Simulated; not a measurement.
# Al4Pt4Ga4, r2SCAN: a self-consistent calculation at fixed positions

Program: an electronic-structure code (development build), plane waves with its own PAW datasets. The cell is disordered. It was generated, and needn't be a real material.

## Input

Lengths are in Å, energies in eV and positions fractional. Keys for the starting density, mixing and convergence are left out.

```yaml
crystal:
  lattice:
    - [5.41621, 0.678129, 0.208435]
    - [1.695884, 6.502706, -0.991544]
    - [0.215, -0.022679, 5.946287]
  atoms:
    - { symbol: Al, position: [0.81376, 0.604002, 0.350608] }
    - { symbol: Al, position: [0.023851, 0.281105, 0.027679] }
    - { symbol: Al, position: [0.482086, 0.362901, 0.352136] }
    - { symbol: Al, position: [0.845091, 0.794491, 0.755552] }
    - { symbol: Pt, position: [0.399371, 0.934012, 0.096345] }
    - { symbol: Pt, position: [0.194809, 0.772425, 0.421975] }
    - { symbol: Pt, position: [0.597497, 0.263606, 0.870843] }
    - { symbol: Pt, position: [0.852913, 0.998636, 0.160175] }
    - { symbol: Ga, position: [0.155371, 0.595752, 0.014057] }
    - { symbol: Ga, position: [0.03517, 0.359008, 0.622659] }
    - { symbol: Ga, position: [0.436934, 0.013988, 0.595851] }
    - { symbol: Ga, position: [0.497635, 0.632937, 0.73274] }
kpoints:
  mp_grid: { grid: [4, 3, 3], shift: [0.0, 0.0, 0.5] }
magnetization:
  spin_polarized: false
scf:
  occupations: { method: methfessel_paxton, width: 0.1622 }
  lower_state_search: "off"
hamiltonian:
  pseudopotentials: { kind: paw }
  xc: r2scan
basis:
  ecutwfc: 500
```

## Result

- Free energy: -67472.8440 eV per cell, -5622.7370 eV per atom (its zero depends on the PAW datasets)
- Energy extrapolated to zero smearing: -67472.8441 eV per cell
- Valence electrons: 136
- k-points at the start of the run: 19
- Spin: not polarised

Electrons near each atom are the smooth valence density's integral over a sphere (radii in Å: Al 1.40, Pt 1.40, Ga 1.40). The spheres may overlap, only waves up to 11 Å⁻¹ are summed, and the values aren't ionic charges.

| Atom | Electrons |
|---|---|
| Al 1 | 2.20 |
| Al 2 | 2.30 |
| Al 3 | 1.97 |
| Al 4 | 2.38 |
| Pt 5 | 17.00 |
| Pt 6 | 17.18 |
| Pt 7 | 17.04 |
| Pt 8 | 17.13 |
| Ga 9 | 12.41 |
| Ga 10 | 12.12 |
| Ga 11 | 12.15 |
| Ga 12 | 12.35 |

Long-wave Fourier components of the smooth valence density, as its integral over the cell times exp(-iG·r), in electrons:

| h k l | d, Å | Re | Im |
|---|---|---|---|
| 0 1 0 | 6.232 | 15.3 | 11.3 |
| 0 0 1 | 5.838 | 10.3 | 5.52 |
| 1 0 0 | 5.048 | -12.8 | -16.0 |
| 1 1 0 | 4.933 | 11.7 | 6.43 |
| 0 1 -1 | 4.703 | -12.8 | 17.7 |
| 1 0 1 | 4.101 | -11.3 | -7.65 |
| 0 1 1 | 3.924 | 20.4 | -28.9 |
| 1 1 -1 | 3.788 | -3.93 | 24.8 |
| 1 1 1 | 3.748 | 16.2 | 10.3 |
| 1 0 -1 | 3.587 | -3.12 | 28.8 |
| 1 -1 0 | 3.354 | -35.1 | 5.16 |
| 1 2 0 | 3.254 | -0.91 | 9.60 |
| 1 -1 1 | 3.175 | 0.05 | 2.66 |
| 0 2 0 | 3.116 | 5.77 | 3.55 |

This state isn't known to be the ground state.
